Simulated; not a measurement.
# Cd2, r2SCAN: a self-consistent calculation at fixed positions

Program: an electronic-structure code (development build), plane waves with its own PAW datasets. The cell is a known structure type with other elements put in, then strained and with its atoms displaced. It was generated, and needn't be a real material.

## Input

Lengths are in Å, energies in eV and positions fractional. Keys for the starting density, mixing and convergence are left out.

```yaml
crystal:
  lattice:
    - [3.723791, 0.096484, -0.047269]
    - [-1.778338, 3.092281, 0.080868]
    - [-0.076743, 0.107296, 6.049614]
  atoms:
    - { symbol: Cd, position: [0.333524, 0.686228, 0.243128] }
    - { symbol: Cd, position: [0.692878, 0.363013, 0.749225] }
kpoints:
  mp_grid: { grid: [6, 6, 3], shift: [0.5, 0.0, 0.5] }
magnetization:
  spin_polarized: false
scf:
  occupations: { method: cold, width: 0.1228 }
  lower_state_search: "off"
hamiltonian:
  pseudopotentials: { kind: paw }
  xc: r2scan
basis:
  ecutwfc: 500
```

## Result

- Free energy: -16535.4910 eV per cell, -8267.7455 eV per atom (its zero depends on the PAW datasets)
- Energy extrapolated to zero smearing: -16535.4908 eV per cell
- Valence electrons: 40
- k-points at the start of the run: 54
- Spin: not polarised

Electrons near each atom are the smooth valence density's integral over a sphere (radii in Å: Cd 1.40). The spheres may overlap, only waves up to 11 Å⁻¹ are summed, and the values aren't ionic charges.

| Atom | Electrons |
|---|---|
| Cd 1 | 18.56 |
| Cd 2 | 18.56 |

Long-wave Fourier components of the smooth valence density, as its integral over the cell times exp(-iG·r), in electrons:

| h k l | d, Å | Re | Im |
|---|---|---|---|
| 0 0 1 | 6.045 | 0.69 | 0.02 |
| 1 0 0 | 3.276 | -12.1 | 1.01 |
| 0 1 0 | 3.136 | -14.4 | 2.25 |
| 1 -1 0 | 3.127 | -15.0 | -1.08 |
| 0 0 2 | 3.022 | -27.0 | -1.30 |
| 1 0 -1 | 2.886 | 23.4 | -2.51 |
| 1 0 1 | 2.875 | -23.8 | 1.40 |
| 0 1 1 | 2.826 | 21.5 | -2.83 |
| 1 -1 -1 | 2.825 | -21.9 | -1.05 |
| 0 1 -1 | 2.742 | -21.4 | 3.86 |
| 1 -1 1 | 2.732 | 20.8 | 2.00 |
| 1 0 -2 | 2.226 | 9.62 | -1.27 |
| 1 -1 -2 | 2.219 | 10.7 | 0.25 |
| 0 1 2 | 2.217 | 11.6 | -1.24 |

This state isn't known to be the ground state.
